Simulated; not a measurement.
# Hf4O6, PBE: a self-consistent calculation at fixed positions

Program: an electronic-structure code (development build), plane waves with its own PAW datasets. The cell is a known structure type with other elements put in, then strained and with its atoms displaced. It was generated, and needn't be a real material.

## Input

Lengths are in Å, energies in eV and positions fractional. Keys for the starting density, mixing and convergence are left out.

```yaml
crystal:
  lattice:
    - [5.564923, -0.054216, 0.073599]
    - [-2.829414, 4.808329, -0.077281]
    - [0.092171, -3.226137, 4.602354]
  atoms:
    - { symbol: Hf, position: [0.991465, 0.990981, 0.993946] }
    - { symbol: Hf, position: [0.499232, 0.007148, 0.496659] }
    - { symbol: O, position: [0.832467, 0.508887, 0.77223] }
    - { symbol: O, position: [0.227701, 0.014217, 0.726597] }
    - { symbol: O, position: [0.687149, 0.943097, 0.745511] }
    - { symbol: O, position: [0.740678, 0.935202, 0.244159] }
    - { symbol: O, position: [0.185549, 0.476845, 0.217361] }
    - { symbol: O, position: [0.349845, 0.102241, 0.275053] }
    - { symbol: Hf, position: [0.23158, 0.510931, 0.734465] }
    - { symbol: Hf, position: [0.737574, 0.501332, 0.250691] }
kpoints:
  mp_grid: { grid: [4, 5, 4], shift: [0.5, 0.5, 0.0] }
magnetization:
  spin_polarized: false
scf:
  occupations: { method: cold, width: 0.0454 }
  lower_state_search: "off"
hamiltonian:
  pseudopotentials: { kind: paw }
  xc: pbe
basis:
  ecutwfc: 420
```

## Result

- Free energy: -66295.5783 eV per cell, -6629.5578 eV per atom (its zero depends on the PAW datasets)
- Energy extrapolated to zero smearing: -66295.5779 eV per cell
- Valence electrons: 140
- k-points at the start of the run: 40
- Spin: not polarised

Electrons near each atom are the smooth valence density's integral over a sphere (radii in Å: Hf 1.40, O 0.95). The spheres may overlap, only waves up to 11 Å⁻¹ are summed, and the values aren't ionic charges.

| Atom | Electrons |
|---|---|
| Hf 1 | 25.17 |
| Hf 2 | 25.14 |
| O 3 | 5.86 |
| O 4 | 5.81 |
| O 5 | 5.76 |
| O 6 | 5.83 |
| O 7 | 5.80 |
| O 8 | 5.80 |
| Hf 9 | 23.79 |
| Hf 10 | 23.78 |

Long-wave Fourier components of the smooth valence density, as its integral over the cell times exp(-iG·r), in electrons:

| h k l | d, Å | Re | Im |
|---|---|---|---|
| 0 0 1 | 4.574 | -1.92 | 0.35 |
| 0 1 -1 | 4.537 | 3.75 | 0.94 |
| 1 -1 0 | 4.527 | -2.87 | -1.20 |
| 1 0 0 | 4.524 | 0.77 | 1.47 |
| 1 -1 1 | 4.019 | 9.33 | -5.05 |
| 0 1 0 | 3.892 | 8.63 | 1.62 |
| 1 0 -1 | 3.889 | 8.94 | -3.45 |
| 0 1 -2 | 2.809 | 58.0 | -5.97 |
| 1 0 1 | 2.804 | 60.4 | 9.75 |
| 1 -2 1 | 2.788 | 56.4 | 7.90 |
| 2 -1 0 | 2.781 | 55.4 | 8.78 |
| 1 -1 -1 | 2.760 | 57.5 | 5.87 |
| 1 1 -1 | 2.743 | 54.5 | -1.44 |
| 1 -1 2 | 2.421 | 7.90 | 0.01 |

This state isn't known to be the ground state.
